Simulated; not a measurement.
# VB2Ir3, PBE: a self-consistent calculation at fixed positions

Program: an electronic-structure code (development build), plane waves with its own PAW datasets. The cell is a known structure type with other elements put in, then strained and with its atoms displaced. It was generated, and needn't be a real material.

## Input

Lengths are in Å, energies in eV and positions fractional. Keys for the starting density, mixing and convergence are left out.

```yaml
crystal:
  lattice:
    - [2.659877, 4.451022, 0.06169]
    - [-2.587289, 4.409113, -0.174446]
    - [0.130017, -0.035844, 2.911706]
  atoms:
    - { symbol: V, position: [0.004178, 0.974566, 0.977624] }
    - { symbol: B, position: [0.353787, 0.306942, 0.014474] }
    - { symbol: B, position: [0.686143, 0.685446, 0.976417] }
    - { symbol: Ir, position: [0.485657, 0.514922, 0.535227] }
    - { symbol: Ir, position: [0.493341, 0.015062, 0.527741] }
    - { symbol: Ir, position: [0.995766, 0.470223, 0.456309] }
kpoints:
  mp_grid: { grid: [4, 4, 6], shift: [0.0, 0.5, 0.0] }
magnetization:
  spin_polarized: false
scf:
  occupations: { method: fermi_dirac }
  lower_state_search: "off"
hamiltonian:
  pseudopotentials: { kind: paw }
  xc: pbe
basis:
  ecutwfc: 420
```

## Result

- Free energy: -39028.6765 eV per cell, -6504.7794 eV per atom (its zero depends on the PAW datasets)
- Energy extrapolated to zero smearing: -39028.5998 eV per cell
- Valence electrons: 70
- k-points at the start of the run: 48
- Spin: not polarised

Electrons near each atom are the smooth valence density's integral over a sphere (radii in Å: V 1.40, B 1.15, Ir 1.40). The spheres may overlap, only waves up to 11 Å⁻¹ are summed, and the values aren't ionic charges.

| Atom | Electrons |
|---|---|
| V 1 | 11.97 |
| B 2 | 4.09 |
| B 3 | 3.75 |
| Ir 4 | 16.71 |
| Ir 5 | 17.05 |
| Ir 6 | 16.76 |

Long-wave Fourier components of the smooth valence density, as its integral over the cell times exp(-iG·r), in electrons:

| h k l | d, Å | Re | Im |
|---|---|---|---|
| 1 0 0 | 4.540 | -4.86 | -1.42 |
| 0 1 0 | 4.469 | -4.23 | -0.87 |
| 1 1 0 | 4.428 | -5.05 | -0.49 |
| 0 0 1 | 2.902 | -17.5 | 2.43 |
| 1 -1 0 | 2.615 | 0.83 | -0.02 |
| 2 1 0 | 2.591 | 1.24 | -2.59 |
| 1 2 0 | 2.552 | 0.07 | 7.25 |
| 0 1 -1 | 2.541 | 14.8 | -0.23 |
| 1 0 1 | 2.520 | 14.2 | -3.72 |
| 1 1 -1 | 2.457 | 13.6 | -1.11 |
| 1 1 1 | 2.399 | 12.3 | 5.50 |
| 1 0 -1 | 2.377 | 13.1 | 4.82 |
| 0 1 1 | 2.340 | 11.9 | 4.89 |
| 2 0 0 | 2.270 | 26.8 | 2.14 |

This state isn't known to be the ground state.
